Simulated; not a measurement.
# Al2LuGe2, PBE: a self-consistent calculation at fixed positions

Program: an electronic-structure code (development build), plane waves with its own PAW datasets. The cell is strained, with displaced atoms. It was generated, and needn't be a real material.

## Input

Lengths are in Å, energies in eV and positions fractional. Keys for the starting density, mixing and convergence are left out.

```yaml
crystal:
  lattice:
    - [4.356196, -0.02108, 0.154865]
    - [-2.196354, 3.49567, -0.174202]
    - [0.246257, -0.177682, 6.828333]
  atoms:
    - { symbol: Al, position: [0.319194, 0.679587, 0.649886] }
    - { symbol: Al, position: [0.676769, 0.340756, 0.377077] }
    - { symbol: Lu, position: [0.998226, 0.975232, 0.986108] }
    - { symbol: Ge, position: [0.33874, 0.629627, 0.242209] }
    - { symbol: Ge, position: [0.676094, 0.342857, 0.741517] }
kpoints:
  mp_grid: { grid: [5, 5, 3], shift: [0.5, 0.5, 0.0] }
magnetization:
  spin_polarized: false
scf:
  occupations: { method: fermi_dirac }
  lower_state_search: "off"
hamiltonian:
  pseudopotentials: { kind: paw }
  xc: pbe
basis:
  ecutwfc: 420
```

## Result

- Free energy: -24398.5281 eV per cell, -4879.7056 eV per atom (its zero depends on the PAW datasets)
- Energy extrapolated to zero smearing: -24398.4976 eV per cell
- Valence electrons: 59
- k-points at the start of the run: 38
- Spin: not polarised

Electrons near each atom are the smooth valence density's integral over a sphere (radii in Å: Al 1.40, Lu 1.40, Ge 1.40). The spheres may overlap, only waves up to 11 Å⁻¹ are summed, and the values aren't ionic charges.

| Atom | Electrons |
|---|---|
| Al 1 | 2.16 |
| Al 2 | 2.12 |
| Lu 3 | 22.87 |
| Ge 4 | 13.14 |
| Ge 5 | 13.36 |

Long-wave Fourier components of the smooth valence density, as its integral over the cell times exp(-iG·r), in electrons:

| h k l | d, Å | Re | Im |
|---|---|---|---|
| 0 0 1 | 6.808 | 19.8 | 2.23 |
| 1 -1 0 | 3.700 | 9.59 | -1.74 |
| 1 0 0 | 3.676 | 7.67 | 0.69 |
| 0 1 0 | 3.481 | 4.51 | 1.79 |
| 0 0 2 | 3.404 | -2.91 | 1.11 |
| 1 -1 1 | 3.379 | 37.1 | -2.63 |
| 1 0 1 | 3.279 | 1.41 | 1.60 |
| 1 0 -1 | 3.192 | 34.7 | -3.14 |
| 0 1 -1 | 3.169 | 3.12 | 0.70 |
| 1 -1 -1 | 3.136 | 0.08 | -0.45 |
| 0 1 1 | 3.035 | 31.5 | 6.32 |
| 1 -1 2 | 2.624 | 22.9 | 0.28 |
| 1 0 2 | 2.538 | 23.5 | 3.37 |
| 0 1 -2 | 2.501 | 25.9 | -0.48 |

This state isn't known to be the ground state.
